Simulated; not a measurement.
# P4Bi2Si2, PBE: a self-consistent calculation at fixed positions

Program: an electronic-structure code (development build), plane waves with its own PAW datasets. The cell is a known structure type with other elements put in, then strained and with its atoms displaced. It was generated, and needn't be a real material.

## Input

Lengths are in Å, energies in eV and positions fractional. Keys for the starting density, mixing and convergence are left out.

```yaml
crystal:
  lattice:
    - [-0.080196, 6.248948, 0.102768]
    - [5.974422, -0.080196, -0.06111]
    - [3.001029, 2.993706, -5.289593]
  atoms:
    - { symbol: P, position: [0.367889, 0.41267, 0.776098] }
    - { symbol: P, position: [0.577111, 0.159078, 0.26712] }
    - { symbol: P, position: [0.90351, 0.84571, 0.740315] }
    - { symbol: P, position: [0.152274, 0.617891, 0.222077] }
    - { symbol: Bi, position: [0.452956, 0.49285, 0.023456] }
    - { symbol: Bi, position: [0.235787, 0.747009, 0.546239] }
    - { symbol: Si, position: [0.969714, 0.983643, 0.014537] }
    - { symbol: Si, position: [0.753041, 0.225612, 0.540847] }
kpoints:
  mp_grid: { grid: [4, 4, 4], shift: [0.0, 0.5, 0.0] }
magnetization:
  spin_polarized: false
scf:
  occupations: { method: fermi_dirac }
  lower_state_search: "off"
hamiltonian:
  pseudopotentials: { kind: paw }
  xc: pbe
basis:
  ecutwfc: 420
```

## Result

- Free energy: -29076.9510 eV per cell, -3634.6189 eV per atom (its zero depends on the PAW datasets)
- Energy extrapolated to zero smearing: -29076.8749 eV per cell
- Valence electrons: 58
- k-points at the start of the run: 32
- Spin: not polarised

Electrons near each atom are the smooth valence density's integral over a sphere (radii in Å: P 1.39, Bi 1.40, Si 1.40). The spheres may overlap, only waves up to 11 Å⁻¹ are summed, and the values aren't ionic charges.

| Atom | Electrons |
|---|---|
| P 1 | 4.93 |
| P 2 | 4.59 |
| P 3 | 4.83 |
| P 4 | 4.76 |
| Bi 5 | 13.49 |
| Bi 6 | 13.25 |
| Si 7 | 2.85 |
| Si 8 | 2.87 |

Long-wave Fourier components of the smooth valence density, as its integral over the cell times exp(-iG·r), in electrons:

| h k l | d, Å | Re | Im |
|---|---|---|---|
| 1 0 0 | 5.462 | -8.29 | -14.1 |
| 0 0 1 | 5.307 | 1.06 | 2.10 |
| 1 0 1 | 5.306 | -7.93 | 8.00 |
| 0 1 1 | 5.249 | -15.0 | -7.58 |
| 0 1 0 | 5.162 | -10.7 | 9.35 |
| 1 -1 0 | 4.373 | -0.15 | 1.33 |
| 1 1 1 | 4.262 | 0.13 | 5.55 |
| 1 -1 -1 | 3.439 | 19.8 | -1.24 |
| 1 1 0 | 3.337 | 20.0 | 13.2 |
| 1 -1 1 | 3.314 | 19.2 | 6.99 |
| 1 1 2 | 3.309 | 18.2 | -12.2 |
| 1 0 -1 | 3.123 | -8.62 | 1.80 |
| 2 0 1 | 3.122 | 10.3 | 2.75 |
| 0 1 2 | 3.071 | -0.83 | 7.45 |

This state isn't known to be the ground state.
